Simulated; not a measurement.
# Cs2Gd2Zn2Se6, PBE: a self-consistent calculation at fixed positions

Program: an electronic-structure code (development build), plane waves with its own PAW datasets. The cell is strained, with displaced atoms. It was generated, and needn't be a real material.

## Input

Lengths are in Å, energies in eV and positions fractional. Keys for the starting density, mixing and convergence are left out.

```yaml
crystal:
  lattice:
    - [4.367029, 0.003294, 0.146841]
    - [2.177286, -8.165259, 0.070947]
    - [-0.387812, -0.003455, -10.695714]
  atoms:
    - { symbol: Cs, position: [0.768664, 0.5107, 0.762285] }
    - { symbol: Cs, position: [0.282512, 0.464145, 0.252501] }
    - { symbol: Gd, position: [0.998837, 0.001008, 0.982206] }
    - { symbol: Gd, position: [0.988802, 0.008017, 0.478429] }
    - { symbol: Zn, position: [0.447628, 0.087833, 0.735058] }
    - { symbol: Zn, position: [0.550152, 0.933445, 0.240708] }
    - { symbol: Se, position: [0.35886, 0.263824, 0.932687] }
    - { symbol: Se, position: [0.623588, 0.755207, 0.43383] }
    - { symbol: Se, position: [0.591702, 0.760707, 0.067815] }
    - { symbol: Se, position: [0.371468, 0.234689, 0.535692] }
    - { symbol: Se, position: [0.076651, 0.884158, 0.754384] }
    - { symbol: Se, position: [0.945631, 0.100336, 0.250363] }
kpoints:
  mp_grid: { grid: [4, 3, 2], shift: [0.5, 0.0, 0.5] }
magnetization:
  spin_polarized: false
scf:
  occupations: { method: fermi_dirac }
  lower_state_search: "off"
hamiltonian:
  pseudopotentials: { kind: paw }
  xc: pbe
basis:
  ecutwfc: 420
```

## Result

- Free energy: -69459.6812 eV per cell, -5788.3068 eV per atom (its zero depends on the PAW datasets)
- Energy extrapolated to zero smearing: -69458.8136 eV per cell
- Valence electrons: 174
- k-points at the start of the run: 12
- Spin: not polarised

Electrons near each atom are the smooth valence density's integral over a sphere (radii in Å: Cs 1.40, Gd 1.40, Zn 1.40, Se 1.40). The spheres may overlap, only waves up to 11 Å⁻¹ are summed, and the values aren't ionic charges.

| Atom | Electrons |
|---|---|
| Cs 1 | 6.68 |
| Cs 2 | 6.69 |
| Gd 3 | 15.79 |
| Gd 4 | 15.85 |
| Zn 5 | 11.14 |
| Zn 6 | 11.35 |
| Se 7 | 15.00 |
| Se 8 | 14.98 |
| Se 9 | 15.04 |
| Se 10 | 15.05 |
| Se 11 | 15.06 |
| Se 12 | 15.18 |

Long-wave Fourier components of the smooth valence density, as its integral over the cell times exp(-iG·r), in electrons:

| h k l | d, Å | Re | Im |
|---|---|---|---|
| 0 0 1 | 10.677 | -0.52 | -3.32 |
| 0 1 0 | 8.167 | 62.9 | -2.15 |
| 0 1 1 | 6.488 | 8.48 | -0.30 |
| 0 1 -1 | 6.485 | -13.4 | 5.53 |
| 0 0 2 | 5.338 | 8.43 | 10.3 |
| 0 1 2 | 4.470 | 3.50 | -0.92 |
| 0 1 -2 | 4.467 | -3.74 | -4.76 |
| 1 0 0 | 4.213 | -6.29 | -4.00 |
| 1 1 0 | 4.210 | -5.60 | -1.30 |
| 0 2 0 | 4.083 | 0.03 | 1.41 |
| 1 0 -1 | 4.013 | -19.2 | -5.36 |
| 1 1 -1 | 4.010 | 17.2 | -1.84 |
| 1 0 1 | 3.832 | 20.2 | 1.30 |
| 1 1 1 | 3.829 | -10.3 | -1.43 |

This state isn't known to be the ground state.
